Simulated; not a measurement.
# SnCs2I6, PBE: a self-consistent calculation at fixed positions

Program: an electronic-structure code (development build), plane waves with its own PAW datasets. The cell is strained, with displaced atoms. It was generated, and needn't be a real material.

## Input

Lengths are in Å, energies in eV and positions fractional. Keys for the starting density, mixing and convergence are left out.

```yaml
crystal:
  lattice:
    - [-0.130501, 5.739024, 5.845709]
    - [5.882788, -0.153212, 5.86842]
    - [5.855933, 5.73488, -0.126356]
  atoms:
    - { symbol: Sn, position: [0.983171, 0.028543, 0.986079] }
    - { symbol: Cs, position: [0.198022, 0.174436, 0.265869] }
    - { symbol: Cs, position: [0.752784, 0.691932, 0.761735] }
    - { symbol: I, position: [0.76796, 0.25739, 0.240238] }
    - { symbol: I, position: [0.24956, 0.772456, 0.246202] }
    - { symbol: I, position: [0.258513, 0.721037, 0.774678] }
    - { symbol: I, position: [0.722864, 0.271636, 0.717397] }
    - { symbol: I, position: [0.186078, 0.27074, 0.774936] }
    - { symbol: I, position: [0.770699, 0.782359, 0.237589] }
kpoints:
  mp_grid: { grid: [3, 3, 3], shift: [0.0, 0.5, 0.5] }
magnetization:
  spin_polarized: false
scf:
  occupations: { method: fermi_dirac }
  lower_state_search: "off"
hamiltonian:
  pseudopotentials: { kind: paw }
  xc: pbe
basis:
  ecutwfc: 420
```

## Result

- Free energy: -62450.2272 eV per cell, -6938.9141 eV per atom (its zero depends on the PAW datasets)
- Energy extrapolated to zero smearing: -62450.2151 eV per cell
- Valence electrons: 134
- k-points at the start of the run: 14
- Spin: not polarised

Electrons near each atom are the smooth valence density's integral over a sphere (radii in Å: Sn 1.40, Cs 1.40, I 1.40). The spheres may overlap, only waves up to 11 Å⁻¹ are summed, and the values aren't ionic charges.

| Atom | Electrons |
|---|---|
| Sn 1 | 12.12 |
| Cs 2 | 6.72 |
| Cs 3 | 6.69 |
| I 4 | 15.13 |
| I 5 | 15.12 |
| I 6 | 15.06 |
| I 7 | 15.07 |
| I 8 | 15.15 |
| I 9 | 15.10 |

Long-wave Fourier components of the smooth valence density, as its integral over the cell times exp(-iG·r), in electrons:

| h k l | d, Å | Re | Im |
|---|---|---|---|
| 0 1 0 | 6.879 | 10.4 | -2.24 |
| 1 0 0 | 6.840 | 20.8 | 2.37 |
| 0 0 1 | 6.834 | 16.1 | 0.39 |
| 1 1 1 | 6.641 | 8.68 | -1.85 |
| 0 1 1 | 5.932 | 27.7 | -12.6 |
| 1 1 0 | 5.918 | 31.3 | -8.84 |
| 1 0 1 | 5.811 | 28.0 | -5.36 |
| 1 0 -1 | 4.228 | -3.55 | -1.39 |
| 1 -1 0 | 4.208 | -7.37 | 5.82 |
| 0 1 -1 | 4.201 | -6.70 | 14.5 |
| 1 2 1 | 4.152 | -8.73 | 9.51 |
| 1 1 2 | 4.096 | -5.62 | 0.40 |
| 2 1 1 | 4.094 | -4.91 | -2.22 |
| 1 -1 -1 | 3.606 | 15.1 | 4.78 |

This state isn't known to be the ground state.
